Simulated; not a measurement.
# Ni2MnSb, a composed functional: a self-consistent calculation at fixed positions

Program: an electronic-structure code (development build), plane waves with its own PAW datasets. The cell matches entry 1538222 of the Crystallography Open Database, at 1.002 times its volume per atom.

## Input

Lengths are in Å, energies in eV and positions fractional. Keys for the starting density, mixing and convergence are left out.

```yaml
crystal:
  lattice:
    - [0.0, 3.001891, 3.001891]
    - [3.001891, 0.0, 3.001891]
    - [3.001891, 3.001891, 0.0]
  atoms:
    - { symbol: Ni, position: [0.25, 0.25, 0.25] }
    - { symbol: Ni, position: [0.75, 0.75, 0.75] }
    - { symbol: Mn, position: [0.0, 0.0, 0.0] }
    - { symbol: Sb, position: [0.5, 0.5, 0.5] }
kpoints:
  mp_grid: { grid: [5, 5, 5], shift: [0.0, 0.0, 0.0] }
magnetization:
  spin_polarized: false
scf:
  occupations: { method: gaussian, width: 0.0191 }
  lower_state_search: "off"
hamiltonian:
  pseudopotentials: { kind: paw }
  xc: { exchange: r2scan, correlation: pbesol }
basis:
  ecutwfc: 500
```

## Result

- Free energy: -22113.8704 eV per cell, -5528.4676 eV per atom (its zero depends on the PAW datasets)
- Energy extrapolated to zero smearing: -22113.8693 eV per cell
- Valence electrons: 66
- k-points at the start of the run: 10
- Spin: not polarised

Electrons near each atom are the smooth valence density's integral over a sphere (radii in Å: Ni 1.38, Mn 1.40, Sb 1.40). The spheres may overlap, only waves up to 11 Å⁻¹ are summed, and the values aren't ionic charges.

| Atom | Electrons |
|---|---|
| Ni 1 | 17.92 |
| Ni 2 | 17.92 |
| Mn 3 | 14.60 |
| Sb 4 | 13.42 |

Long-wave Fourier components of the smooth valence density, as its integral over the cell times exp(-iG·r), in electrons:

| h k l | d, Å | Re | Im |
|---|---|---|---|
| 0 0 1 | 3.466 | 1.44 | 0.00 |
| 0 1 0 | 3.466 | 1.44 | 0.00 |
| 1 0 0 | 3.466 | 1.44 | 0.00 |
| 1 1 1 | 3.466 | 1.44 | 0.00 |
| 0 1 1 | 3.002 | -8.06 | 0.00 |
| 1 0 1 | 3.002 | -8.06 | 0.00 |
| 1 1 0 | 3.002 | -8.06 | 0.00 |
| 0 1 -1 | 2.123 | 36.3 | 0.00 |
| 1 0 -1 | 2.123 | 36.3 | 0.00 |
| 1 1 2 | 2.123 | 36.3 | 0.00 |
| 1 -1 0 | 2.123 | 36.3 | 0.00 |
| 1 2 1 | 2.123 | 36.3 | 0.00 |
| 2 1 1 | 2.123 | 36.3 | 0.00 |
| 0 1 2 | 1.810 | 1.57 | 0.00 |

This state isn't known to be the ground state.
